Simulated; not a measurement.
# Li2La2Se2F8, revPBE: a self-consistent calculation at fixed positions

Program: an electronic-structure code (development build), plane waves with its own PAW datasets. The cell is a known structure type with other elements put in, at an estimated volume. It was generated, and needn't be a real material.

## Input

Lengths are in Å, energies in eV and positions fractional. Keys for the starting density, mixing and convergence are left out.

```yaml
crystal:
  lattice:
    - [4.102125, 0.0, 0.0]
    - [0.0, 4.102125, 0.0]
    - [0.0, 0.0, 13.141091]
  atoms:
    - { symbol: Li, position: [0.0, 0.0, 0.0] }
    - { symbol: Li, position: [0.5, 0.5, 0.0] }
    - { symbol: La, position: [0.0, 0.5, 0.3802] }
    - { symbol: La, position: [0.5, 0.0, 0.6198] }
    - { symbol: Se, position: [0.0, 0.5, 0.795] }
    - { symbol: Se, position: [0.5, 0.0, 0.205] }
    - { symbol: F, position: [0.0, 0.0, 0.757] }
    - { symbol: F, position: [0.5, 0.5, 0.757] }
    - { symbol: F, position: [0.5, 0.5, 0.243] }
    - { symbol: F, position: [0.0, 0.0, 0.243] }
    - { symbol: F, position: [0.0, 0.5, 0.582] }
    - { symbol: F, position: [0.5, 0.0, 0.418] }
    - { symbol: F, position: [0.0, 0.5, 0.941] }
    - { symbol: F, position: [0.5, 0.0, 0.059] }
kpoints:
  mp_grid: { grid: [5, 5, 2], shift: [0.0, 0.0, 0.0] }
magnetization:
  spin_polarized: false
scf:
  occupations: { method: fermi_dirac }
  lower_state_search: "off"
hamiltonian:
  pseudopotentials: { kind: paw }
  xc: revpbe
basis:
  ecutwfc: 420
```

## Result

- Free energy: -30349.4632 eV per cell, -2167.8188 eV per atom (its zero depends on the PAW datasets)
- Energy extrapolated to zero smearing: -30349.3243 eV per cell
- Valence electrons: 116
- k-points at the start of the run: 12
- Spin: not polarised

Electrons near each atom are the smooth valence density's integral over a sphere (radii in Å: Li 1.40, La 1.40, Se 1.40, F 0.96). The spheres may overlap, only waves up to 11 Å⁻¹ are summed, and the values aren't ionic charges.

| Atom | Electrons |
|---|---|
| Li 1 | 2.62 |
| Li 2 | 2.62 |
| La 3 | 8.11 |
| La 4 | 8.11 |
| Se 5 | 15.28 |
| Se 6 | 15.28 |
| F 7 | 6.70 |
| F 8 | 6.70 |
| F 9 | 6.70 |
| F 10 | 6.70 |
| F 11 | 6.65 |
| F 12 | 6.65 |
| F 13 | 6.75 |
| F 14 | 6.75 |

Long-wave Fourier components of the smooth valence density, as its integral over the cell times exp(-iG·r), in electrons:

| h k l | d, Å | Re | Im |
|---|---|---|---|
| 0 0 1 | 13.141 | 1.47 | 0.00 |
| 0 0 2 | 6.571 | -28.2 | 0.00 |
| 0 0 3 | 4.380 | -5.04 | 0.00 |
| 0 1 1 | 3.916 | 0.00 | -26.6 |
| 0 1 -1 | 3.916 | 0.00 | 26.6 |
| 1 0 1 | 3.916 | 0.00 | 26.6 |
| 1 0 -1 | 3.916 | 0.00 | -26.6 |
| 0 1 2 | 3.480 | 0.00 | -20.3 |
| 0 1 -2 | 3.480 | 0.00 | 20.3 |
| 1 0 2 | 3.480 | 0.00 | 20.3 |
| 1 0 -2 | 3.480 | 0.00 | -20.3 |
| 0 0 4 | 3.285 | 22.4 | 0.00 |
| 0 1 3 | 2.994 | 0.00 | -0.12 |
| 0 1 -3 | 2.994 | 0.00 | 0.12 |

This state isn't known to be the ground state.
